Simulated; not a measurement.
# Ag5Eu, PBE: a self-consistent calculation at fixed positions

Program: an electronic-structure code (development build), plane waves with its own PAW datasets. The cell is a known structure type with other elements put in, then strained and with its atoms displaced. It was generated, and needn't be a real material.

## Input

Lengths are in Å, energies in eV and positions fractional. Keys for the starting density, mixing and convergence are left out.

```yaml
crystal:
  lattice:
    - [5.742905, -0.016003, -0.006112]
    - [-2.885312, 5.001265, 0.012397]
    - [-0.005015, 0.00885, 4.702227]
  atoms:
    - { symbol: Ag, position: [0.513534, 0.003788, 0.509999] }
    - { symbol: Ag, position: [0.526849, 0.520305, 0.470844] }
    - { symbol: Ag, position: [0.962, 0.477373, 0.516975] }
    - { symbol: Eu, position: [0.984795, 0.001842, 0.010868] }
    - { symbol: Ag, position: [0.359958, 0.675185, 0.016746] }
    - { symbol: Ag, position: [0.685918, 0.339193, 0.061015] }
kpoints:
  mp_grid: { grid: [4, 4, 4], shift: [0.0, 0.0, 0.5] }
magnetization:
  spin_polarized: true
scf:
  occupations: { method: fermi_dirac }
hamiltonian:
  pseudopotentials: { kind: paw }
  xc: pbe
basis:
  ecutwfc: 420
```

## Result

- Free energy: -46719.5298 eV per cell, -7786.5883 eV per atom (its zero depends on the PAW datasets)
- Energy extrapolated to zero smearing: -46719.4554 eV per cell
- Valence electrons: 112
- k-points at the start of the run: 32
- Spin: collinear
- Total spin moment of the cell: about 7.2 μB

Electrons near each atom are the smooth valence density's integral over a sphere (radii in Å: Ag 1.40, Eu 1.40). The spheres may overlap, only waves up to 11 Å⁻¹ are summed, and the values aren't ionic charges. The spin moments are the program's own, from other spheres that don't overlap.

| Atom | Electrons | Spin moment, μB |
|---|---|---|
| Ag 1 | 18.09 | 0.01 |
| Ag 2 | 18.14 | 0.01 |
| Ag 3 | 18.13 | 0.01 |
| Eu 4 | 14.71 | 6.81 |
| Ag 5 | 18.06 | 0.00 |
| Ag 6 | 18.18 | 0.00 |

Long-wave Fourier components of the smooth valence density, as its integral over the cell times exp(-iG·r), in electrons:

| h k l | d, Å | Re | Im |
|---|---|---|---|
| 0 1 0 | 4.993 | -18.6 | -0.03 |
| 1 -1 0 | 4.990 | -18.6 | 1.78 |
| 1 0 0 | 4.966 | -19.8 | 11.6 |
| 0 0 1 | 4.702 | -3.80 | -8.73 |
| 0 1 1 | 3.430 | 8.48 | 6.39 |
| 1 -1 -1 | 3.429 | 14.6 | 6.35 |
| 0 1 -1 | 3.417 | 13.5 | -2.75 |
| 1 -1 1 | 3.416 | 8.90 | 2.20 |
| 1 0 1 | 3.415 | 14.4 | 0.78 |
| 1 0 -1 | 3.414 | 6.98 | -9.71 |
| 1 -2 0 | 2.887 | 21.5 | -1.37 |
| 1 1 0 | 2.873 | 21.5 | -10.6 |
| 2 -1 0 | 2.871 | 21.4 | -7.25 |
| 0 2 0 | 2.497 | 28.6 | 0.60 |

This state isn't known to be the ground state.
